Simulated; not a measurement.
# CsPr3, PBE: a self-consistent calculation at fixed positions

Program: an electronic-structure code (development build), plane waves with its own PAW datasets. The cell is a known structure type with other elements put in, then strained and with its atoms displaced. It was generated, and needn't be a real material.

## Input

Lengths are in Å, energies in eV and positions fractional. Keys for the starting density, mixing and convergence are left out.

```yaml
crystal:
  lattice:
    - [5.194982, 0.005675, 0.006429]
    - [0.005675, 5.18832, -0.001555]
    - [0.006429, -0.001555, 5.184267]
  atoms:
    - { symbol: Cs, position: [0.001279, 0.015664, 0.995945] }
    - { symbol: Pr, position: [0.007395, 0.500871, 0.499877] }
    - { symbol: Pr, position: [0.508595, 0.023331, 0.511716] }
    - { symbol: Pr, position: [0.511128, 0.509573, 1.9e-05] }
kpoints:
  mp_grid: { grid: [4, 4, 4], shift: [0.5, 0.5, 0.0] }
magnetization:
  spin_polarized: true
scf:
  occupations: { method: fermi_dirac }
hamiltonian:
  pseudopotentials: { kind: paw }
  xc: pbe
basis:
  ecutwfc: 420
```

## Result

- Free energy: -26471.9398 eV per cell, -6617.9849 eV per atom (its zero depends on the PAW datasets)
- Energy extrapolated to zero smearing: -26471.6433 eV per cell
- Valence electrons: 48
- k-points at the start of the run: 32
- Spin: collinear
- Total spin moment of the cell: about 8.4 μB

Electrons near each atom are the smooth valence density's integral over a sphere (radii in Å: Cs 1.40, Pr 1.40). The spheres may overlap, only waves up to 11 Å⁻¹ are summed, and the values aren't ionic charges. The spin moments are the program's own, from other spheres that don't overlap.

| Atom | Electrons | Spin moment, μB |
|---|---|---|
| Cs 1 | 6.76 | 0.07 |
| Pr 2 | 10.52 | 2.49 |
| Pr 3 | 10.52 | 2.49 |
| Pr 4 | 10.52 | 2.49 |

Long-wave Fourier components of the smooth valence density, as its integral over the cell times exp(-iG·r), in electrons:

| h k l | d, Å | Re | Im |
|---|---|---|---|
| 1 0 0 | 5.195 | -3.52 | 0.69 |
| 0 1 0 | 5.188 | -3.66 | -1.36 |
| 0 0 1 | 5.184 | -3.52 | 0.85 |
| 1 1 0 | 3.675 | -2.94 | 0.43 |
| 1 0 1 | 3.674 | -3.04 | -0.03 |
| 0 1 -1 | 3.668 | -3.00 | 0.41 |
| 1 -1 0 | 3.667 | -2.98 | -0.08 |
| 0 1 1 | 3.666 | -2.82 | 1.66 |
| 1 0 -1 | 3.665 | -2.98 | 0.84 |
| 1 1 1 | 3.000 | 19.4 | -2.77 |
| 1 -1 1 | 2.997 | 19.6 | 0.14 |
| 1 1 -1 | 2.996 | 19.5 | -2.10 |
| 1 -1 -1 | 2.991 | 19.5 | 0.82 |
| 2 0 0 | 2.598 | 15.5 | -1.57 |

This state isn't known to be the ground state. An open f shell has many self-consistent states, and a run often ends in a higher one.
